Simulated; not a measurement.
# Rb2NaCrF6, a composed functional: a self-consistent calculation at fixed positions

Program: an electronic-structure code (development build), plane waves with its own PAW datasets. The cell is strained, with displaced atoms. It was generated, and needn't be a real material.

## Input

Lengths are in Å, energies in eV and positions fractional. Keys for the starting density, mixing and convergence are left out.

```yaml
crystal:
  lattice:
    - [0.142352, 4.233883, 4.385967]
    - [4.524547, 0.089806, 4.438513]
    - [4.456508, 4.21839, 0.157845]
  atoms:
    - { symbol: Rb, position: [0.25877, 0.228083, 0.314655] }
    - { symbol: Rb, position: [0.716409, 0.772718, 0.733817] }
    - { symbol: Na, position: [0.51538, 0.467988, 0.495197] }
    - { symbol: Cr, position: [0.966393, 0.018225, 0.036266] }
    - { symbol: F, position: [0.794021, 0.222723, 0.224249] }
    - { symbol: F, position: [0.253369, 0.765149, 0.187721] }
    - { symbol: F, position: [0.176827, 0.752621, 0.828305] }
    - { symbol: F, position: [0.752444, 0.262338, 0.807933] }
    - { symbol: F, position: [0.204822, 0.188344, 0.837279] }
    - { symbol: F, position: [0.791451, 0.816151, 0.214895] }
kpoints:
  mp_grid: { grid: [4, 4, 4], shift: [0.5, 0.0, 0.0] }
magnetization:
  spin_polarized: false
scf:
  occupations: { method: fermi_dirac, width: 0.0248 }
  lower_state_search: "off"
hamiltonian:
  pseudopotentials: { kind: paw }
  xc: { exchange: r2scan, correlation: pbesol }
basis:
  ecutwfc: 500
```

## Result

- Free energy: -16322.9938 eV per cell, -1632.2994 eV per atom (its zero depends on the PAW datasets)
- Energy extrapolated to zero smearing: -16322.9739 eV per cell
- Valence electrons: 83
- k-points at the start of the run: 32
- Spin: not polarised

Electrons near each atom are the smooth valence density's integral over a sphere (radii in Å: Rb 1.40, Na 1.40, Cr 1.40, F 0.96). The spheres may overlap, only waves up to 11 Å⁻¹ are summed, and the values aren't ionic charges.

| Atom | Electrons |
|---|---|
| Rb 1 | 7.47 |
| Rb 2 | 7.48 |
| Na 3 | 8.22 |
| Cr 4 | 15.90 |
| F 5 | 6.84 |
| F 6 | 6.79 |
| F 7 | 6.74 |
| F 8 | 6.79 |
| F 9 | 6.82 |
| F 10 | 6.89 |

Long-wave Fourier components of the smooth valence density, as the integral over the cell of the density times exp(-iG·r), in electrons:

| h k l | d, Å | Re | Im |
|---|---|---|---|
| 1 1 1 | 5.122 | 16.2 | -3.84 |
| 0 1 0 | 4.979 | 12.2 | -2.78 |
| 1 0 0 | 4.909 | 10.1 | 3.35 |
| 0 0 1 | 4.883 | 14.2 | -3.62 |
| 0 1 1 | 4.415 | 18.7 | -2.26 |
| 1 1 0 | 4.329 | 21.6 | 1.74 |
| 1 0 1 | 4.180 | 20.7 | -2.65 |
| 1 2 1 | 3.167 | 15.2 | -2.05 |
| 1 1 2 | 3.061 | 14.5 | -5.15 |
| 2 1 1 | 3.044 | 14.8 | 4.65 |
| 1 0 -1 | 3.020 | 16.5 | 0.91 |
| 1 -1 0 | 3.011 | 13.2 | 1.06 |
| 0 1 -1 | 2.971 | 15.7 | 5.75 |
| 1 2 2 | 2.698 | 4.32 | -7.46 |

This state isn't known to be the ground state. Spin polarisation was switched off, and a magnetic state may lie much lower.
